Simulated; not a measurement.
# La2Al2O6, a composed functional: a self-consistent calculation at fixed positions

Program: an electronic-structure code (development build), plane waves with its own PAW datasets. The cell is a known structure type with other elements put in, at an estimated volume. It was generated, and needn't be a real material.

## Input

Lengths are in Å, energies in eV and positions fractional. Keys for the starting density, mixing and convergence are left out.

```yaml
crystal:
  lattice:
    - [1.875275, 3.248068, 0.0]
    - [-1.875275, 3.248068, 0.0]
    - [0.0, 0.0, 10.721682]
  atoms:
    - { symbol: La, position: [0.0, 0.0, 0.0] }
    - { symbol: La, position: [0.0, 0.0, 0.5] }
    - { symbol: Al, position: [0.3333, 0.3334, 0.25] }
    - { symbol: Al, position: [0.6666, 0.6667, 0.75] }
    - { symbol: O, position: [0.0, 0.0, 0.25] }
    - { symbol: O, position: [0.0, 0.0, 0.75] }
    - { symbol: O, position: [0.3333, 0.3334, 0.077] }
    - { symbol: O, position: [0.6666, 0.6667, 0.577] }
    - { symbol: O, position: [0.3333, 0.3334, 0.423] }
    - { symbol: O, position: [0.6667, 0.6667, 0.923] }
kpoints:
  mp_grid: { grid: [6, 6, 2], shift: [0.0, 0.0, 0.5] }
magnetization:
  spin_polarized: false
scf:
  occupations: { method: fermi_dirac, width: 0.0578 }
  lower_state_search: "off"
hamiltonian:
  pseudopotentials: { kind: paw }
  xc: { exchange: r2scan, correlation: pbesol }
basis:
  ecutwfc: 500
```

## Result

- Free energy: -17071.0063 eV per cell, -1707.1006 eV per atom (its zero depends on the PAW datasets)
- Energy extrapolated to zero smearing: -17071.0063 eV per cell
- Valence electrons: 64
- k-points at the start of the run: 36
- Spin: not polarised

Electrons near each atom are the smooth valence density's integral over a sphere (radii in Å: La 1.40, Al 1.40, O 0.95). The spheres may overlap, only waves up to 11 Å⁻¹ are summed, and the values aren't ionic charges.

| Atom | Electrons |
|---|---|
| La 1 | 8.47 |
| La 2 | 8.47 |
| Al 3 | 2.71 |
| Al 4 | 2.71 |
| O 5 | 5.70 |
| O 6 | 5.70 |
| O 7 | 5.88 |
| O 8 | 5.88 |
| O 9 | 5.88 |
| O 10 | 5.88 |

Long-wave Fourier components of the smooth valence density, as the integral over the cell of the density times exp(-iG·r), in electrons:

| h k l | d, Å | Re | Im |
|---|---|---|---|
| 0 0 2 | 5.361 | 13.9 | 0.00 |
| 0 1 0 | 3.248 | 8.78 | 0.00 |
| 1 0 0 | 3.248 | 8.78 | 0.00 |
| 1 1 0 | 3.248 | 8.78 | 0.00 |
| 0 1 1 | 3.109 | -8.54 | 0.00 |
| 0 1 -1 | 3.109 | 8.54 | 0.00 |
| 1 0 1 | 3.109 | -8.54 | 0.00 |
| 1 0 -1 | 3.109 | 8.54 | 0.00 |
| 1 1 1 | 3.109 | 8.54 | 0.00 |
| 1 1 -1 | 3.109 | -8.54 | 0.00 |
| 0 1 2 | 2.778 | -6.28 | 0.00 |
| 0 1 -2 | 2.778 | -6.28 | 0.00 |
| 1 0 2 | 2.778 | -6.28 | 0.00 |
| 1 0 -2 | 2.778 | -6.27 | 0.00 |

This state isn't known to be the ground state.
